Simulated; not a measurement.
# LuBi2O4BrCl, PBE: a self-consistent calculation at fixed positions

Program: an electronic-structure code (development build), plane waves with its own PAW datasets. The cell is a crystal's, with a point defect. It was generated, and needn't be a real material.

## Input

Lengths are in Å, energies in eV and positions fractional. Keys for the starting density, mixing and convergence are left out.

```yaml
crystal:
  lattice:
    - [4.117271, 0.081921, -0.000176]
    - [0.081921, 4.220153, -0.024799]
    - [-0.000418, -0.058884, 9.572267]
  atoms:
    - { symbol: Lu, position: [0.022028, 0.002855, 0.996547] }
    - { symbol: Bi, position: [0.479841, 0.501575, 0.739587] }
    - { symbol: Bi, position: [0.49659, 0.491384, 0.271324] }
    - { symbol: O, position: [0.496418, 0.993303, 0.846989] }
    - { symbol: O, position: [0.970696, 0.502411, 0.855896] }
    - { symbol: O, position: [0.500756, 0.971935, 0.146006] }
    - { symbol: O, position: [0.013764, 0.485924, 0.148862] }
    - { symbol: Br, position: [0.012815, 0.9824, 0.505443] }
    - { symbol: Cl, position: [0.004317, 0.069706, 0.282304] }
kpoints:
  mp_grid: { grid: [5, 4, 2], shift: [0.0, 0.0, 0.5] }
magnetization:
  spin_polarized: true
scf:
  occupations: { method: fermi_dirac }
hamiltonian:
  pseudopotentials: { kind: paw }
  xc: pbe
total_charge: 1
basis:
  ecutwfc: 420
```

## Result

- Free energy: -45667.2675 eV per cell, -5074.1408 eV per atom (its zero depends on the PAW datasets)
- Energy extrapolated to zero smearing: -45667.2632 eV per cell
- Valence electrons: 92
- k-points at the start of the run: 20
- Spin: collinear, with every site's spin moment under 0.01 μB

Electrons near each atom are the smooth valence density's integral over a sphere (radii in Å: Lu 1.40, Bi 1.40, O 0.95, Br 1.40, Cl 1.28). The spheres may overlap, only waves up to 11 Å⁻¹ are summed, and the values aren't ionic charges.

| Atom | Electrons |
|---|---|
| Lu 1 | 22.61 |
| Bi 2 | 12.52 |
| Bi 3 | 12.54 |
| O 4 | 5.56 |
| O 5 | 5.56 |
| O 6 | 5.56 |
| O 7 | 5.56 |
| Br 8 | 6.09 |
| Cl 9 | 6.39 |

Long-wave Fourier components of the smooth valence density, as its integral over the cell times exp(-iG·r), in electrons:

| h k l | d, Å | Re | Im |
|---|---|---|---|
| 0 0 1 | 9.572 | 27.4 | -5.43 |
| 0 0 2 | 4.786 | -6.98 | 4.12 |
| 0 1 0 | 4.218 | 8.19 | -1.62 |
| 1 0 0 | 4.115 | 8.33 | -4.29 |
| 0 1 -1 | 3.877 | 18.8 | 3.45 |
| 0 1 1 | 3.842 | 14.0 | -3.12 |
| 1 0 1 | 3.781 | 16.2 | -5.95 |
| 1 0 -1 | 3.780 | 16.3 | 2.11 |
| 0 0 3 | 3.191 | 4.12 | 3.89 |
| 0 1 -2 | 3.183 | 32.6 | 1.04 |
| 0 1 2 | 3.146 | 34.3 | 2.29 |
| 1 0 2 | 3.121 | 32.2 | -0.31 |
| 1 0 -2 | 3.120 | 34.3 | -2.55 |
| 1 1 0 | 3.005 | 20.3 | -4.48 |

This state isn't known to be the ground state.
